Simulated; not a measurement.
# Li3LaBi2, r2SCAN: a self-consistent calculation at fixed positions

Program: an electronic-structure code (development build), plane waves with its own PAW datasets. The cell is a known structure type with other elements put in, at an estimated volume. It was generated, and needn't be a real material.

## Input

Lengths are in Å, energies in eV and positions fractional. Keys for the starting density, mixing and convergence are left out.

```yaml
crystal:
  lattice:
    - [2.334739, 4.043884, 0.0]
    - [-2.334739, 4.043884, 0.0]
    - [0.0, 0.0, 7.462383]
  atoms:
    - { symbol: Li, position: [0.3333, 0.3334, 0.647] }
    - { symbol: Li, position: [0.6667, 0.6666, 0.353] }
    - { symbol: Li, position: [0.0, 0.0, 0.5] }
    - { symbol: La, position: [0.0, 0.0, 0.0] }
    - { symbol: Bi, position: [0.3333, 0.3334, 0.25328] }
    - { symbol: Bi, position: [0.6667, 0.6666, 0.74672] }
kpoints:
  mp_grid: { grid: [5, 5, 3], shift: [0.0, 0.0, 0.0] }
magnetization:
  spin_polarized: false
scf:
  occupations: { method: fermi_dirac }
  lower_state_search: "off"
hamiltonian:
  pseudopotentials: { kind: paw }
  xc: r2scan
basis:
  ecutwfc: 500
```

## Result

- Free energy: -31707.4389 eV per cell, -5284.5731 eV per atom (its zero depends on the PAW datasets)
- Energy extrapolated to zero smearing: -31707.4353 eV per cell
- Valence electrons: 50
- k-points at the start of the run: 24
- Spin: not polarised

Electrons near each atom are the smooth valence density's integral over a sphere (radii in Å: Li 1.40, La 1.40, Bi 1.40). The spheres may overlap, only waves up to 11 Å⁻¹ are summed, and the values aren't ionic charges.

| Atom | Electrons |
|---|---|
| Li 1 | 2.74 |
| Li 2 | 2.74 |
| Li 3 | 2.48 |
| La 4 | 8.16 |
| Bi 5 | 13.08 |
| Bi 6 | 13.08 |

Long-wave Fourier components of the smooth valence density, as its integral over the cell times exp(-iG·r), in electrons:

| h k l | d, Å | Re | Im |
|---|---|---|---|
| 0 0 1 | 7.462 | 2.60 | 0.00 |
| 0 1 0 | 4.044 | -4.53 | 0.00 |
| 1 0 0 | 4.044 | -4.52 | 0.00 |
| 1 1 0 | 4.044 | -4.52 | 0.00 |
| 0 0 2 | 3.731 | -13.3 | 0.00 |
| 0 1 1 | 3.555 | -8.97 | 0.00 |
| 0 1 -1 | 3.555 | 18.0 | 0.00 |
| 1 0 1 | 3.555 | -8.97 | 0.00 |
| 1 0 -1 | 3.555 | 18.0 | 0.00 |
| 1 1 1 | 3.555 | 18.0 | 0.00 |
| 1 1 -1 | 3.555 | -8.97 | 0.00 |
| 0 1 2 | 2.742 | 10.2 | 0.00 |
| 0 1 -2 | 2.742 | 15.1 | 0.00 |
| 1 0 2 | 2.742 | 10.2 | 0.00 |

This state isn't known to be the ground state.
